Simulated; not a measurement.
# F6TlCs3, PBE: a self-consistent calculation at fixed positions

Program: an electronic-structure code (development build), plane waves with its own PAW datasets. The cell is strained, with displaced atoms. It was generated, and needn't be a real material.

## Input

Lengths are in Å, energies in eV and positions fractional. Keys for the starting density, mixing and convergence are left out.

```yaml
crystal:
  lattice:
    - [0.035044, 6.741138, 0.014329]
    - [6.819052, 0.035044, 0.075616]
    - [3.37337, 3.377919, -4.85494]
  atoms:
    - { symbol: F, position: [0.951788, 0.257366, 0.054413] }
    - { symbol: F, position: [0.303342, 0.963599, 0.034922] }
    - { symbol: F, position: [0.025932, 0.695526, 0.007911] }
    - { symbol: F, position: [0.740934, 0.05271, 0.967339] }
    - { symbol: Tl, position: [0.94409, 0.98558, 0.038672] }
    - { symbol: F, position: [0.205715, 0.210866, 0.542178] }
    - { symbol: F, position: [0.834116, 0.803111, 0.376769] }
    - { symbol: Cs, position: [0.508151, 0.499734, 0.01479] }
    - { symbol: Cs, position: [0.72513, 0.231219, 0.533686] }
    - { symbol: Cs, position: [0.288262, 0.753912, 0.438082] }
kpoints:
  mp_grid: { grid: [3, 3, 4], shift: [0.5, 0.0, 0.5] }
magnetization:
  spin_polarized: false
scf:
  occupations: { method: fermi_dirac }
  lower_state_search: "off"
hamiltonian:
  pseudopotentials: { kind: paw }
  xc: pbe
basis:
  ecutwfc: 420
```

## Result

- Free energy: -33305.6471 eV per cell, -3330.5647 eV per atom (its zero depends on the PAW datasets)
- Energy extrapolated to zero smearing: -33305.6471 eV per cell
- Valence electrons: 82
- k-points at the start of the run: 18
- Spin: not polarised

Electrons near each atom are the smooth valence density's integral over a sphere (radii in Å: F 0.96, Tl 1.40, Cs 1.40). The spheres may overlap, only waves up to 11 Å⁻¹ are summed, and the values aren't ionic charges.

| Atom | Electrons |
|---|---|
| F 1 | 6.79 |
| F 2 | 6.72 |
| F 3 | 6.69 |
| F 4 | 7.02 |
| Tl 5 | 13.27 |
| F 6 | 6.67 |
| F 7 | 6.94 |
| Cs 8 | 6.70 |
| Cs 9 | 6.73 |
| Cs 10 | 6.76 |

Long-wave Fourier components of the smooth valence density, as its integral over the cell times exp(-iG·r), in electrons:

| h k l | d, Å | Re | Im |
|---|---|---|---|
| 0 1 0 | 5.655 | 19.0 | -0.29 |
| 1 0 0 | 5.564 | 16.7 | 4.34 |
| 1 0 1 | 5.543 | 12.4 | 1.20 |
| 0 1 1 | 5.539 | 18.5 | -0.37 |
| 0 0 1 | 4.899 | 18.7 | -9.22 |
| 1 1 1 | 4.818 | 13.5 | 1.41 |
| 1 -1 0 | 4.769 | 5.23 | 2.94 |
| 1 1 0 | 3.467 | 10.8 | 4.52 |
| 1 -1 1 | 3.439 | -2.29 | -0.77 |
| 0 2 1 | 3.409 | 31.4 | 0.32 |
| 1 1 2 | 3.404 | 1.12 | -2.34 |
| 1 -1 -1 | 3.396 | -1.22 | 5.14 |
| 2 0 1 | 3.370 | 31.2 | 4.83 |
| 0 1 -1 | 2.971 | 3.01 | 3.81 |

This state isn't known to be the ground state.
